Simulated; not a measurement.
# CsF6Bi, PBE: a self-consistent calculation at fixed positions

Program: an electronic-structure code (development build), plane waves with its own PAW datasets. The cell is strained, with displaced atoms. It was generated, and needn't be a real material.

## Input

Lengths are in Å, energies in eV and positions fractional. Keys for the starting density, mixing and convergence are left out.

```yaml
crystal:
  lattice:
    - [3.970091, 2.328814, 2.803717]
    - [-3.954697, 2.321988, 2.787252]
    - [0.001785, -4.715042, 2.848796]
  atoms:
    - { symbol: Cs, position: [0.502932, 0.505295, 0.500919] }
    - { symbol: F, position: [0.715654, 0.790694, 0.09789] }
    - { symbol: F, position: [0.092396, 0.714425, 0.792468] }
    - { symbol: F, position: [0.78145, 0.108069, 0.714886] }
    - { symbol: F, position: [0.275984, 0.213265, 0.908574] }
    - { symbol: F, position: [0.89537, 0.282174, 0.203892] }
    - { symbol: F, position: [0.215556, 0.890079, 0.296254] }
    - { symbol: Bi, position: [0.991646, 0.011661, 0.997736] }
kpoints:
  mp_grid: { grid: [4, 4, 4], shift: [0.5, 0.5, 0.5] }
magnetization:
  spin_polarized: false
scf:
  occupations: { method: fermi_dirac }
  lower_state_search: "off"
hamiltonian:
  pseudopotentials: { kind: paw }
  xc: pbe
basis:
  ecutwfc: 420
```

## Result

- Free energy: -22918.1822 eV per cell, -2864.7728 eV per atom (its zero depends on the PAW datasets)
- Energy extrapolated to zero smearing: -22918.1822 eV per cell
- Valence electrons: 66
- k-points at the start of the run: 32
- Spin: not polarised

Electrons near each atom are the smooth valence density's integral over a sphere (radii in Å: Cs 1.40, F 0.96, Bi 1.40). The spheres may overlap, only waves up to 11 Å⁻¹ are summed, and the values aren't ionic charges.

| Atom | Electrons |
|---|---|
| Cs 1 | 6.69 |
| F 2 | 6.70 |
| F 3 | 6.69 |
| F 4 | 6.71 |
| F 5 | 6.72 |
| F 6 | 6.75 |
| F 7 | 6.65 |
| Bi 8 | 13.53 |

Long-wave Fourier components of the smooth valence density, as the integral over the cell of the density times exp(-iG·r), in electrons:

| h k l | d, Å | Re | Im |
|---|---|---|---|
| 0 0 1 | 5.447 | 16.5 | 0.12 |
| 1 0 0 | 5.337 | 16.2 | 1.04 |
| 0 1 0 | 5.313 | 15.9 | -0.57 |
| 1 0 -1 | 4.041 | 12.8 | 0.29 |
| 0 1 -1 | 4.035 | 11.1 | -1.39 |
| 1 -1 0 | 3.962 | 10.6 | 1.39 |
| 1 0 1 | 3.618 | 15.2 | 1.31 |
| 0 1 1 | 3.607 | 15.1 | -1.40 |
| 1 1 0 | 3.595 | 15.2 | -0.18 |
| 1 1 -1 | 3.231 | 10.9 | 0.20 |
| 1 -1 1 | 3.206 | 12.5 | 1.80 |
| 1 -1 -1 | 3.202 | 12.0 | 1.47 |
| 1 1 1 | 2.813 | -20.4 | -0.17 |
| 0 0 2 | 2.723 | -4.53 | 0.44 |

This state isn't known to be the ground state.
